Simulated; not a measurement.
# RuMn3N, r2SCAN: a self-consistent calculation at fixed positions

Program: an electronic-structure code (development build), plane waves with its own PAW datasets. The cell is a known structure type with other elements put in, then strained and with its atoms displaced. It was generated, and needn't be a real material.

## Input

Lengths are in Å, energies in eV and positions fractional. Keys for the starting density, mixing and convergence are left out.

```yaml
crystal:
  lattice:
    - [3.976812, -0.067717, 0.128578]
    - [-0.067717, 4.054577, -0.045333]
    - [0.128578, -0.045333, 3.615081]
  atoms:
    - { symbol: Ru, position: [0.016112, 0.954884, 0.014491] }
    - { symbol: Mn, position: [0.015437, 0.553886, 0.49012] }
    - { symbol: Mn, position: [0.518951, 0.016429, 0.502369] }
    - { symbol: Mn, position: [0.482106, 0.460731, 0.007418] }
    - { symbol: "N", position: [0.532726, 0.476829, 0.468917] }
kpoints:
  mp_grid: { grid: [5, 5, 5], shift: [0.0, 0.5, 0.0] }
magnetization:
  spin_polarized: false
scf:
  occupations: { method: fermi_dirac }
  lower_state_search: "off"
hamiltonian:
  pseudopotentials: { kind: paw }
  xc: r2scan
basis:
  ecutwfc: 500
```

## Result

- Free energy: -17985.2854 eV per cell, -3597.0571 eV per atom (its zero depends on the PAW datasets)
- Energy extrapolated to zero smearing: -17985.1639 eV per cell
- Valence electrons: 66
- k-points at the start of the run: 63
- Spin: not polarised

Electrons near each atom are the smooth valence density's integral over a sphere (radii in Å: Ru 1.40, Mn 1.40, N 1.02). The spheres may overlap, only waves up to 11 Å⁻¹ are summed, and the values aren't ionic charges.

| Atom | Electrons |
|---|---|
| Ru 1 | 15.16 |
| Mn 2 | 15.07 |
| Mn 3 | 15.00 |
| Mn 4 | 15.63 |
| N 5 | 5.30 |

Long-wave Fourier components of the smooth valence density, as its integral over the cell times exp(-iG·r), in electrons:

| h k l | d, Å | Re | Im |
|---|---|---|---|
| 0 1 0 | 4.052 | -3.49 | 2.60 |
| 1 0 0 | 3.968 | -3.93 | -1.51 |
| 0 0 1 | 3.608 | -3.96 | -2.85 |
| 1 -1 0 | 2.882 | 1.64 | -8.31 |
| 1 1 0 | 2.790 | 2.54 | 11.4 |
| 1 0 1 | 2.764 | 1.85 | -3.36 |
| 0 1 -1 | 2.725 | 1.08 | -2.75 |
| 0 1 1 | 2.666 | 1.45 | -0.73 |
| 1 0 -1 | 2.585 | 1.69 | -2.24 |
| 1 -1 1 | 2.326 | 29.1 | -2.12 |
| 1 1 1 | 2.242 | 28.1 | -2.19 |
| 1 -1 -1 | 2.184 | 28.4 | 0.14 |
| 1 1 -1 | 2.174 | 26.4 | 0.04 |
| 0 2 0 | 2.026 | 26.9 | 1.03 |

This state isn't known to be the ground state.
